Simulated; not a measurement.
# Al4Cl2, a composed functional: a self-consistent calculation at fixed positions

Program: an electronic-structure code (development build), plane waves with its own PAW datasets. The cell is a known structure type with other elements put in, at an estimated volume, with no exact symmetry. It was generated, and needn't be a real material.

## Input

Lengths are in Å, energies in eV and positions fractional. Keys for the starting density, mixing and convergence are left out.

```yaml
crystal:
  lattice:
    - [4.96378363, 0.05859447, -0.00514404]
    - [0.05859447, 4.94326171, -0.0742285]
    - [-0.00514404, -0.0742285, 5.06367207]
  atoms:
    - { symbol: Al, position: [0.195727, 0.298257, 0.268241] }
    - { symbol: Al, position: [0.761416, 0.749629, 0.274857] }
    - { symbol: Al, position: [0.256455, 0.736697, 0.781125] }
    - { symbol: Al, position: [0.752391, 0.2391, 0.745154] }
    - { symbol: Cl, position: [0.989048, 0.995097, 0.000568] }
    - { symbol: Cl, position: [0.505411, 0.49616, 0.504865] }
kpoints:
  mp_grid: { grid: [4, 4, 4], shift: [0.0, 0.5, 0.0] }
magnetization:
  spin_polarized: false
scf:
  occupations: { method: gaussian, width: 0.1371 }
  lower_state_search: "off"
hamiltonian:
  pseudopotentials: { kind: paw }
  xc: { exchange: { rpbe: 0.72, rpw86: 0.28 }, correlation: pbesol }
basis:
  ecutwfc: 420
```

## Result

- Free energy: -4351.1845 eV per cell, -725.1974 eV per atom (its zero depends on the PAW datasets)
- Energy extrapolated to zero smearing: -4351.1681 eV per cell
- Valence electrons: 26
- k-points at the start of the run: 32
- Spin: not polarised

Electrons near each atom are the smooth valence density's integral over a sphere (radii in Å: Al 1.40, Cl 1.28). The spheres may overlap, only waves up to 11 Å⁻¹ are summed, and the values aren't ionic charges.

| Atom | Electrons |
|---|---|
| Al 1 | 2.13 |
| Al 2 | 2.19 |
| Al 3 | 2.27 |
| Al 4 | 2.29 |
| Cl 5 | 6.66 |
| Cl 6 | 6.67 |

Long-wave Fourier components of the smooth valence density, as its integral over the cell times exp(-iG·r), in electrons:

| h k l | d, Å | Re | Im |
|---|---|---|---|
| 0 0 1 | 5.062 | -0.19 | 0.16 |
| 1 0 0 | 4.963 | 0.63 | 0.66 |
| 0 1 0 | 4.941 | -0.51 | 0.12 |
| 0 1 -1 | 3.589 | 8.20 | 0.26 |
| 1 0 -1 | 3.546 | 8.08 | 0.40 |
| 1 1 0 | 3.543 | 8.13 | 0.49 |
| 1 0 1 | 3.541 | 8.13 | -0.67 |
| 0 1 1 | 3.484 | 8.12 | 0.55 |
| 1 -1 0 | 3.461 | 7.80 | 0.55 |
| 1 1 -1 | 2.934 | 0.19 | -1.31 |
| 1 -1 1 | 2.884 | -0.04 | -0.97 |
| 1 1 1 | 2.873 | 0.15 | 1.82 |
| 1 -1 -1 | 2.831 | -0.24 | 1.40 |
| 0 0 2 | 2.531 | 4.95 | -0.03 |

This state isn't known to be the ground state.
